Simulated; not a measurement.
# PtIn2, a composed functional: a self-consistent calculation at fixed positions

Program: an electronic-structure code (development build), plane waves with its own PAW datasets. The cell matches entry 9009034 of the Crystallography Open Database, at 1.025 times its volume per atom.

## Input

Lengths are in Å, energies in eV and positions fractional. Keys for the starting density, mixing and convergence are left out.

```yaml
crystal:
  lattice:
    - [0.0, 3.202429, 3.202429]
    - [3.202429, 0.0, 3.202429]
    - [3.202429, 3.202429, 0.0]
  atoms:
    - { symbol: Pt, position: [0.0, 0.0, 0.0] }
    - { symbol: In, position: [0.25, 0.25, 0.25] }
    - { symbol: In, position: [0.75, 0.75, 0.75] }
kpoints:
  mp_grid: { grid: [3, 3, 3], shift: [0, 0, 0] }
magnetization:
  spin_polarized: false
scf:
  occupations: { method: fermi_dirac, width: 0.014 }
hamiltonian:
  pseudopotentials: { kind: paw }
  xc:
    exchange: pbe
    correlation: pbe
    exx: { coeff: 0.195, omega: 0.111 }
basis:
  ecutwfc: 420
```

## Result

The hybrid ran on the mesh above. Its free energy and density were then corrected to a 5×5×5 mesh, by adding the change that a PBE run showed between the two meshes.

- Free energy: -23728.1833 eV per cell, -7909.3944 eV per atom (its zero depends on the PAW datasets)
- Valence electrons: 44
- k-points at the start of the run: 4
- Spin: not polarised

Electrons near each atom are the smooth valence density's integral over a sphere (radii in Å: Pt 1.40, In 1.40). The spheres may overlap, only waves up to 11 Å⁻¹ are summed, and the values aren't ionic charges.

| Atom | Electrons |
|---|---|
| Pt 1 | 17.15 |
| In 2 | 11.50 |
| In 3 | 11.50 |

Long-wave Fourier components of the smooth valence density, as its integral over the cell times exp(-iG·r), in electrons:

| h k l | d, Å | Re | Im |
|---|---|---|---|
| 0 1 0 | 3.698 | 12.8 | 0.00 |
| 1 0 0 | 3.698 | 12.8 | 0.00 |
| 0 0 1 | 3.698 | 12.8 | 0.00 |
| 1 1 1 | 3.698 | 12.8 | 0.00 |
| 0 1 1 | 3.202 | -4.36 | 0.00 |
| 1 0 1 | 3.202 | -4.36 | 0.00 |
| 1 1 0 | 3.202 | -4.36 | 0.00 |
| 1 -1 0 | 2.264 | 19.0 | 0.00 |
| 0 1 -1 | 2.264 | 19.0 | 0.00 |
| 1 0 -1 | 2.264 | 19.0 | 0.00 |
| 1 1 2 | 2.264 | 19.0 | 0.00 |
| 1 2 1 | 2.264 | 19.0 | 0.00 |
| 2 1 1 | 2.264 | 19.0 | 0.00 |
| 0 2 1 | 1.931 | 5.91 | 0.00 |

This state isn't known to be the ground state.
